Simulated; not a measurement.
# BPu, PBE with spin-orbit coupling: a self-consistent calculation at fixed positions

Program: an electronic-structure code (development build), plane waves with its own PAW datasets. The cell is a known structure type with other elements put in, at an estimated volume. It was generated, and needn't be a real material.

## Input

Lengths are in Å, energies in eV and positions fractional. Keys for the starting density, mixing and convergence are left out.

```yaml
crystal:
  lattice:
    - [0.0, 2.5362, 2.5362]
    - [2.5362, 0.0, 2.5362]
    - [2.5362, 2.5362, 0.0]
  atoms:
    - { symbol: B, position: [0.5, 0.5, 0.5] }
    - { symbol: Pu, position: [0.0, 0.0, 0.0] }
kpoints:
  mp_grid: { grid: [6, 6, 6], shift: [0.0, 0.0, 0.0] }
magnetization:
  noncollinear: true
  spin_orbit: true
scf:
  occupations: { method: fermi_dirac, width: 0.0105 }
hamiltonian:
  pseudopotentials: { kind: paw_fr }
  xc: pbe
basis:
  ecutwfc: 420
```

## Result

- Free energy: -15324.4141 eV per cell, -7662.2070 eV per atom (its zero depends on the PAW datasets)
- Energy extrapolated to zero smearing: -15324.4132 eV per cell
- Valence electrons: 19
- k-points at the start of the run: 16
- Spin: spinor wavefunctions, with every site's spin moment under 0.01 μB

Electrons near each atom are the smooth valence density's integral over a sphere (radii in Å: B 1.15, Pu 1.40). The spheres may overlap, only waves up to 11 Å⁻¹ are summed, and the values aren't ionic charges.

| Atom | Electrons |
|---|---|
| B 1 | 2.86 |
| Pu 2 | 13.33 |

Long-wave Fourier components of the smooth valence density, as the integral over the cell of the density times exp(-iG·r), in electrons:

| h k l | d, Å | Re | Im |
|---|---|---|---|
| 0 0 1 | 2.929 | 5.70 | 0.00 |
| 0 1 0 | 2.929 | 5.70 | 0.00 |
| 1 0 0 | 2.929 | 5.70 | 0.00 |
| 1 1 1 | 2.929 | 5.70 | 0.00 |
| 0 1 1 | 2.536 | 6.67 | 0.00 |
| 1 0 1 | 2.536 | 6.67 | 0.00 |
| 1 1 0 | 2.536 | 6.67 | 0.00 |
| 0 1 -1 | 1.793 | 2.70 | 0.00 |
| 1 0 -1 | 1.793 | 2.70 | 0.00 |
| 1 1 2 | 1.793 | 2.70 | 0.00 |
| 1 2 1 | 1.793 | 2.70 | 0.00 |
| 1 -1 0 | 1.793 | 2.70 | 0.00 |
| 2 1 1 | 1.793 | 2.70 | 0.00 |
| 0 1 2 | 1.529 | 1.21 | 0.00 |

A later search on this cell and these settings reached a state 290 meV per atom lower, so the state above isn't the ground state. An open f shell has many self-consistent states, and a run often ends in a higher one.
